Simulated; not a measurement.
# PtNiF6, r2SCAN +U: a self-consistent calculation at fixed positions

Program: an electronic-structure code (development build), plane waves with its own PAW datasets. The cell is a known structure type with other elements put in, then strained and with its atoms displaced. It was generated, and needn't be a real material.

## Input

Lengths are in Å, energies in eV and positions fractional. Keys for the starting density, mixing and convergence are left out.

```yaml
crystal:
  lattice:
    - [5.08143, 0.001735, -0.01283]
    - [-2.539213, 4.406162, 0.031831]
    - [-0.012813, -2.910997, 4.622526]
  atoms:
    - { symbol: Pt, position: [0.980648, 0.983836, 0.995548] }
    - { symbol: Ni, position: [0.496281, 0.988483, 0.511764] }
    - { symbol: F, position: [0.228343, 0.891057, 0.746704] }
    - { symbol: F, position: [0.87092, 0.136382, 0.758208] }
    - { symbol: F, position: [0.627388, 0.498355, 0.750991] }
    - { symbol: F, position: [0.769739, 0.132723, 0.266248] }
    - { symbol: F, position: [0.10925, 0.893904, 0.264383] }
    - { symbol: F, position: [0.37524, 0.494908, 0.242389] }
kpoints:
  mp_grid: { grid: [4, 5, 4], shift: [0.0, 0.5, 0.0] }
magnetization:
  spin_polarized: true
scf:
  occupations: { method: fermi_dirac }
hamiltonian:
  pseudopotentials: { kind: paw }
  xc: r2scan
  hubbard:
    projectors: all-electron-ortho-atomic
    sites: [{ species: Ni, l: d, u_eff: 6.83 }]
basis:
  ecutwfc: 500
```

## Result

- Free energy: -23236.7121 eV per cell, -2904.5890 eV per atom (its zero depends on the PAW datasets)
- Energy extrapolated to zero smearing: -23236.7121 eV per cell
- Valence electrons: 78
- k-points at the start of the run: 42
- Spin: collinear
- Total spin moment of the cell: about 2.0 μB

Electrons near each atom are the smooth valence density's integral over a sphere (radii in Å: Pt 1.40, Ni 1.38, F 0.96). The spheres may overlap, only waves up to 11 Å⁻¹ are summed, and the values aren't ionic charges. The spin moments are the program's own, from other spheres that don't overlap.

| Atom | Electrons | Spin moment, μB |
|---|---|---|
| Pt 1 | 17.45 | 0.03 |
| Ni 2 | 17.56 | 1.77 |
| F 3 | 6.79 | 0.01 |
| F 4 | 6.76 | 0.02 |
| F 5 | 6.76 | 0.01 |
| F 6 | 6.76 | 0.02 |
| F 7 | 6.75 | 0.01 |
| F 8 | 6.72 | 0.02 |

Eigenvalues of the Hubbard occupation matrices (spin up; spin down):

- Ni 2 3d: 0.99 0.99 1.00 1.00 1.00; 0.07 0.07 1.00 1.00 1.00

Long-wave Fourier components of the smooth valence density, as its integral over the cell times exp(-iG·r), in electrons:

| h k l | d, Å | Re | Im |
|---|---|---|---|
| 0 0 1 | 4.639 | -2.16 | 1.56 |
| 1 -1 0 | 4.208 | 0.51 | 0.29 |
| 1 0 0 | 4.200 | 0.09 | 1.90 |
| 0 1 -1 | 4.187 | -2.63 | -1.30 |
| 0 1 0 | 3.743 | 32.0 | 0.57 |
| 1 0 -1 | 3.719 | 30.9 | 2.81 |
| 1 -1 1 | 3.702 | 33.4 | -1.91 |
| 1 -1 -1 | 2.743 | 17.5 | 1.95 |
| 1 0 1 | 2.732 | 17.7 | 0.42 |
| 0 1 -2 | 2.716 | 16.8 | 2.63 |
| 1 1 -1 | 2.544 | 7.07 | 4.05 |
| 1 -2 1 | 2.543 | 9.06 | -3.77 |
| 2 -1 0 | 2.541 | 6.46 | -1.17 |
| 0 1 1 | 2.366 | -4.54 | 0.83 |

This state isn't known to be the ground state.
